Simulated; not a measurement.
# Bi4S4, PBE: a self-consistent calculation at fixed positions

Program: an electronic-structure code (development build), plane waves with its own PAW datasets. The cell is a known structure type with other elements put in, at an estimated volume. It was generated, and needn't be a real material.

## Input

Lengths are in Å, energies in eV and positions fractional. Keys for the starting density, mixing and convergence are left out.

```yaml
crystal:
  lattice:
    - [-3.982927, 3.982927, 3.47637]
    - [3.982927, -3.982927, 3.47637]
    - [3.982927, 3.982927, -3.47637]
  atoms:
    - { symbol: Bi, position: [0.25, 0.25, 0.0] }
    - { symbol: Bi, position: [0.75, 0.75, 0.0] }
    - { symbol: Bi, position: [0.75, 0.25, 0.5] }
    - { symbol: Bi, position: [0.25, 0.75, 0.5] }
    - { symbol: S, position: [0.679, 0.179, 0.858] }
    - { symbol: S, position: [0.179, 0.321, 0.5] }
    - { symbol: S, position: [0.321, 0.821, 0.142] }
    - { symbol: S, position: [0.821, 0.679, 0.5] }
kpoints:
  mp_grid: { grid: [4, 4, 3], shift: [0.0, 0.0, 0.0] }
magnetization:
  spin_polarized: false
scf:
  occupations: { method: fermi_dirac }
  lower_state_search: "off"
hamiltonian:
  pseudopotentials: { kind: paw }
  xc: pbe
basis:
  ecutwfc: 420
```

## Result

- Free energy: -53193.3195 eV per cell, -6649.1649 eV per atom (its zero depends on the PAW datasets)
- Energy extrapolated to zero smearing: -53193.2461 eV per cell
- Valence electrons: 84
- k-points at the start of the run: 17
- Spin: not polarised

Electrons near each atom are the smooth valence density's integral over a sphere (radii in Å: Bi 1.40, S 1.32). The spheres may overlap, only waves up to 11 Å⁻¹ are summed, and the values aren't ionic charges.

| Atom | Electrons |
|---|---|
| Bi 1 | 12.59 |
| Bi 2 | 12.59 |
| Bi 3 | 12.76 |
| Bi 4 | 12.76 |
| S 5 | 5.19 |
| S 6 | 5.19 |
| S 7 | 5.19 |
| S 8 | 5.19 |

Long-wave Fourier components of the smooth valence density, as its integral over the cell times exp(-iG·r), in electrons:

| h k l | d, Å | Re | Im |
|---|---|---|---|
| 1 -1 0 | 5.633 | -3.40 | 0.00 |
| 0 0 1 | 5.633 | -3.40 | 0.00 |
| 1 -1 1 | 3.983 | 30.6 | 0.00 |
| 1 -1 -1 | 3.983 | 30.6 | 0.00 |
| 1 1 -1 | 3.476 | -22.9 | 0.00 |
| 1 -2 0 | 3.171 | -8.13 | 0.00 |
| 1 -2 1 | 3.171 | 8.13 | 0.00 |
| 2 -1 0 | 3.171 | 8.13 | 0.00 |
| 0 1 1 | 3.171 | 8.13 | 0.00 |
| 0 1 -2 | 3.171 | -8.14 | 0.00 |
| 1 0 1 | 3.171 | -8.13 | 0.00 |
| 1 0 -2 | 3.171 | 8.14 | 0.00 |
| 2 -1 -1 | 3.171 | -8.13 | 0.00 |
| 0 2 -1 | 2.958 | -1.78 | 0.00 |

This state isn't known to be the ground state.
